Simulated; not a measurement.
# Cu2CdGeS4, PBE: a self-consistent calculation at fixed positions

Program: an electronic-structure code (development build), plane waves with its own PAW datasets. The cell is a known structure type with other elements put in, at an estimated volume. It was generated, and needn't be a real material.

## Input

Lengths are in Å, energies in eV and positions fractional. Keys for the starting density, mixing and convergence are left out.

```yaml
crystal:
  lattice:
    - [0.0, 5.55254, 0.0]
    - [5.55254, 0.0, 0.0]
    - [2.77627, 2.77627, -5.479549]
  atoms:
    - { symbol: Cu, position: [0.75, 0.25, 0.5] }
    - { symbol: Cu, position: [0.25, 0.75, 0.5] }
    - { symbol: Cd, position: [0.0, 0.0, 0.0] }
    - { symbol: Ge, position: [0.5, 0.5, 0.0] }
    - { symbol: S, position: [0.1345, 0.1345, 0.249] }
    - { symbol: S, position: [0.8655, 0.3835, 0.751] }
    - { symbol: S, position: [0.6165, 0.6165, 0.249] }
    - { symbol: S, position: [0.3835, 0.8655, 0.751] }
kpoints:
  mp_grid: { grid: [4, 4, 4], shift: [0.0, 0.0, 0.5] }
magnetization:
  spin_polarized: false
scf:
  occupations: { method: fermi_dirac }
  lower_state_search: "off"
hamiltonian:
  pseudopotentials: { kind: paw }
  xc: pbe
basis:
  ecutwfc: 420
```

## Result

- Free energy: -29410.9488 eV per cell, -3676.3686 eV per atom (its zero depends on the PAW datasets)
- Energy extrapolated to zero smearing: -29410.9428 eV per cell
- Valence electrons: 96
- k-points at the start of the run: 11
- Spin: not polarised

Electrons near each atom are the smooth valence density's integral over a sphere (radii in Å: Cu 1.40, Cd 1.40, Ge 1.40, S 1.32). The spheres may overlap, only waves up to 11 Å⁻¹ are summed, and the values aren't ionic charges.

| Atom | Electrons |
|---|---|
| Cu 1 | 18.48 |
| Cu 2 | 18.48 |
| Cd 3 | 18.89 |
| Ge 4 | 12.97 |
| S 5 | 5.39 |
| S 6 | 5.39 |
| S 7 | 5.39 |
| S 8 | 5.39 |

Long-wave Fourier components of the smooth valence density, as the integral over the cell of the density times exp(-iG·r), in electrons:

| h k l | d, Å | Re | Im |
|---|---|---|---|
| 0 0 1 | 5.479 | -5.06 | 0.00 |
| 0 1 0 | 4.953 | 4.43 | 0.00 |
| 0 1 1 | 4.953 | 4.43 | 0.00 |
| 1 0 0 | 4.953 | 4.43 | 0.00 |
| 1 0 1 | 4.953 | 4.43 | 0.00 |
| 1 1 1 | 3.926 | -5.84 | 0.00 |
| 1 -1 0 | 3.926 | -5.84 | 0.00 |
| 1 1 0 | 3.192 | 53.7 | -11.5 |
| 1 1 2 | 3.192 | 53.7 | 11.5 |
| 1 -1 1 | 3.192 | 53.7 | -11.5 |
| 1 -1 -1 | 3.192 | 53.7 | 11.5 |
| 0 1 2 | 3.052 | 4.47 | 0.00 |
| 0 1 -1 | 3.052 | 4.47 | 0.00 |
| 1 0 2 | 3.052 | 4.47 | 0.00 |

This state isn't known to be the ground state.
